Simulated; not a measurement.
# TiInAu2, PBE: a self-consistent calculation at fixed positions

Program: an electronic-structure code (development build), plane waves with its own PAW datasets. The cell is strained, with displaced atoms. It was generated, and needn't be a real material.

## Input

Lengths are in Å, energies in eV and positions fractional. Keys for the starting density, mixing and convergence are left out.

```yaml
crystal:
  lattice:
    - [-0.016745, 3.488274, 3.439916]
    - [3.286918, -0.037382, 3.460553]
    - [3.099393, 3.321387, 0.150143]
  atoms:
    - { symbol: Ti, position: [0.553579, 0.42608, 0.571894] }
    - { symbol: In, position: [0.999674, 0.091834, 0.979151] }
    - { symbol: Au, position: [0.328747, 0.159174, 0.22429] }
    - { symbol: Au, position: [0.77542, 0.801665, 0.790066] }
kpoints:
  mp_grid: { grid: [5, 5, 5], shift: [0.5, 0.0, 0.5] }
magnetization:
  spin_polarized: false
scf:
  occupations: { method: fermi_dirac }
  lower_state_search: "off"
hamiltonian:
  pseudopotentials: { kind: paw }
  xc: pbe
basis:
  ecutwfc: 420
```

## Result

- Free energy: -34395.7715 eV per cell, -8598.9429 eV per atom (its zero depends on the PAW datasets)
- Energy extrapolated to zero smearing: -34395.7286 eV per cell
- Valence electrons: 63
- k-points at the start of the run: 63
- Spin: not polarised

Electrons near each atom are the smooth valence density's integral over a sphere (radii in Å: Ti 1.40, In 1.40, Au 1.40). The spheres may overlap, only waves up to 11 Å⁻¹ are summed, and the values aren't ionic charges.

| Atom | Electrons |
|---|---|
| Ti 1 | 10.97 |
| In 2 | 11.68 |
| Au 3 | 18.16 |
| Au 4 | 18.08 |

Long-wave Fourier components of the smooth valence density, as its integral over the cell times exp(-iG·r), in electrons:

| h k l | d, Å | Re | Im |
|---|---|---|---|
| 0 1 0 | 3.943 | 12.1 | -7.47 |
| 1 0 0 | 3.899 | -3.46 | 4.41 |
| 1 1 1 | 3.875 | -12.7 | 2.06 |
| 0 0 1 | 3.649 | 6.80 | 4.55 |
| 1 0 1 | 3.416 | -10.3 | 4.83 |
| 1 1 0 | 3.370 | -9.38 | 1.57 |
| 0 1 1 | 3.194 | -4.76 | -4.83 |
| 2 1 1 | 2.449 | 25.4 | -16.1 |
| 1 -1 0 | 2.410 | 22.7 | -7.50 |
| 1 2 1 | 2.383 | 19.6 | -5.60 |
| 0 1 -1 | 2.352 | 25.0 | 3.63 |
| 1 1 2 | 2.263 | 21.7 | -9.38 |
| 1 0 -1 | 2.258 | 26.1 | -4.48 |
| 2 0 1 | 2.095 | 4.28 | 4.13 |

This state isn't known to be the ground state.
